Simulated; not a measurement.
# Cd2Ga4O8, PBE: a self-consistent calculation at fixed positions

Program: an electronic-structure code (development build), plane waves with its own PAW datasets. The cell is a known structure type with other elements put in, then strained and with its atoms displaced. It was generated, and needn't be a real material.

## Input

Lengths are in Å, energies in eV and positions fractional. Keys for the starting density, mixing and convergence are left out.

```yaml
crystal:
  lattice:
    - [2.856218, 0.015885, 4.590844]
    - [0.102234, 8.505064, -0.03414]
    - [-2.455994, -0.048341, 4.545076]
  atoms:
    - { symbol: Cd, position: [0.047722, 0.251161, 5.4e-05] }
    - { symbol: Cd, position: [0.94433, 0.757522, 0.036696] }
    - { symbol: Ga, position: [0.329486, 0.051446, 0.376205] }
    - { symbol: Ga, position: [0.649494, 0.943743, 0.701403] }
    - { symbol: Ga, position: [0.663793, 0.548072, 0.686495] }
    - { symbol: Ga, position: [0.367169, 0.442077, 0.332775] }
    - { symbol: O, position: [0.348781, 0.058126, 0.024207] }
    - { symbol: O, position: [0.359308, 0.43808, 0.994493] }
    - { symbol: O, position: [0.993557, 0.008466, 0.673901] }
    - { symbol: O, position: [0.026546, 0.510349, 0.657335] }
    - { symbol: O, position: [0.652236, 0.843039, 0.37986] }
    - { symbol: O, position: [0.631139, 0.553007, 0.358636] }
    - { symbol: O, position: [0.628083, 0.751508, 0.851517] }
    - { symbol: O, position: [0.393255, 0.240202, 0.489321] }
kpoints:
  mp_grid: { grid: [4, 2, 4], shift: [0.0, 0.0, 0.5] }
magnetization:
  spin_polarized: false
scf:
  occupations: { method: fermi_dirac }
  lower_state_search: "off"
hamiltonian:
  pseudopotentials: { kind: paw }
  xc: pbe
basis:
  ecutwfc: 420
```

## Result

- Free energy: -36178.0474 eV per cell, -2584.1462 eV per atom (its zero depends on the PAW datasets)
- Energy extrapolated to zero smearing: -36178.0415 eV per cell
- Valence electrons: 140
- k-points at the start of the run: 16
- Spin: not polarised

Electrons near each atom are the smooth valence density's integral over a sphere (radii in Å: Cd 1.40, Ga 1.40, O 0.95). The spheres may overlap, only waves up to 11 Å⁻¹ are summed, and the values aren't ionic charges.

| Atom | Electrons |
|---|---|
| Cd 1 | 18.41 |
| Cd 2 | 18.91 |
| Ga 3 | 13.42 |
| Ga 4 | 13.24 |
| Ga 5 | 13.13 |
| Ga 6 | 13.51 |
| O 7 | 5.72 |
| O 8 | 5.73 |
| O 9 | 5.73 |
| O 10 | 5.65 |
| O 11 | 5.73 |
| O 12 | 5.77 |
| O 13 | 5.74 |
| O 14 | 5.69 |

Long-wave Fourier components of the smooth valence density, as the integral over the cell of the density times exp(-iG·r), in electrons:

| h k l | d, Å | Re | Im |
|---|---|---|---|
| 0 1 0 | 8.503 | -1.19 | 2.27 |
| 1 0 0 | 4.695 | -3.62 | 0.93 |
| 1 0 1 | 4.566 | 10.5 | 4.04 |
| 0 0 1 | 4.485 | 7.88 | 4.33 |
| 0 2 0 | 4.252 | 10.4 | 3.27 |
| 1 1 0 | 4.141 | -32.7 | -3.07 |
| 1 -1 0 | 4.080 | 39.4 | -1.64 |
| 1 -1 1 | 4.037 | -9.23 | 1.83 |
| 1 1 1 | 4.009 | 5.39 | -1.97 |
| 0 1 -1 | 4.008 | 9.01 | -1.08 |
| 0 1 1 | 3.927 | -7.80 | 4.31 |
| 1 2 0 | 3.179 | -34.7 | -7.64 |
| 0 2 -1 | 3.124 | -39.6 | -5.35 |
| 1 -2 1 | 3.124 | -47.7 | 3.27 |

This state isn't known to be the ground state.
